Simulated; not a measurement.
# Br6SeSr2, revPBE: a self-consistent calculation at fixed positions

Program: an electronic-structure code (development build), plane waves with its own PAW datasets. The cell is a known structure type with other elements put in, at an estimated volume. It was generated, and needn't be a real material.

## Input

Lengths are in Å, energies in eV and positions fractional. Keys for the starting density, mixing and convergence are left out.

```yaml
crystal:
  lattice:
    - [0.0, 5.159569, 5.159569]
    - [5.159569, 0.0, 5.159569]
    - [5.159569, 5.159569, 0.0]
  atoms:
    - { symbol: Br, position: [0.7514, 0.2486, 0.2486] }
    - { symbol: Br, position: [0.2486, 0.7514, 0.2486] }
    - { symbol: Br, position: [0.2486, 0.7514, 0.7514] }
    - { symbol: Br, position: [0.7514, 0.2486, 0.7514] }
    - { symbol: Br, position: [0.2486, 0.2486, 0.7514] }
    - { symbol: Br, position: [0.7514, 0.7514, 0.2486] }
    - { symbol: Se, position: [0.0, 0.0, 0.0] }
    - { symbol: Sr, position: [0.25, 0.25, 0.25] }
    - { symbol: Sr, position: [0.75, 0.75, 0.75] }
kpoints:
  mp_grid: { grid: [3, 3, 3], shift: [0.0, 0.0, 0.0] }
magnetization:
  spin_polarized: false
scf:
  occupations: { method: fermi_dirac }
  lower_state_search: "off"
hamiltonian:
  pseudopotentials: { kind: paw }
  xc: revpbe
total_charge: -2
basis:
  ecutwfc: 420
```

## Result

- Free energy: -29289.2599 eV per cell, -3254.3622 eV per atom (its zero depends on the PAW datasets)
- Energy extrapolated to zero smearing: -29289.1288 eV per cell
- Valence electrons: 80
- k-points at the start of the run: 4
- Spin: not polarised

Electrons near each atom are the smooth valence density's integral over a sphere (radii in Å: Br 1.40, Se 1.40, Sr 1.40). The spheres may overlap, only waves up to 11 Å⁻¹ are summed, and the values aren't ionic charges.

| Atom | Electrons |
|---|---|
| Br 1 | 6.19 |
| Br 2 | 6.19 |
| Br 3 | 6.19 |
| Br 4 | 6.19 |
| Br 5 | 6.19 |
| Br 6 | 6.19 |
| Se 7 | 15.29 |
| Sr 8 | 7.93 |
| Sr 9 | 7.93 |

Long-wave Fourier components of the smooth valence density, as its integral over the cell times exp(-iG·r), in electrons:

| h k l | d, Å | Re | Im |
|---|---|---|---|
| 0 1 0 | 5.958 | 14.5 | 0.00 |
| 1 0 0 | 5.958 | 14.5 | 0.00 |
| 1 1 1 | 5.958 | 14.5 | 0.00 |
| 0 0 1 | 5.958 | 14.5 | 0.00 |
| 0 1 1 | 5.160 | 10.3 | 0.00 |
| 1 0 1 | 5.160 | 10.3 | 0.00 |
| 1 1 0 | 5.160 | 10.3 | 0.00 |
| 1 -1 0 | 3.648 | 15.5 | 0.00 |
| 0 1 -1 | 3.648 | 15.5 | 0.00 |
| 1 0 -1 | 3.648 | 15.5 | 0.00 |
| 1 2 1 | 3.648 | 15.5 | 0.00 |
| 2 1 1 | 3.648 | 15.5 | 0.00 |
| 1 1 2 | 3.648 | 15.5 | 0.00 |
| 0 2 1 | 3.111 | 11.0 | 0.00 |

This state isn't known to be the ground state.
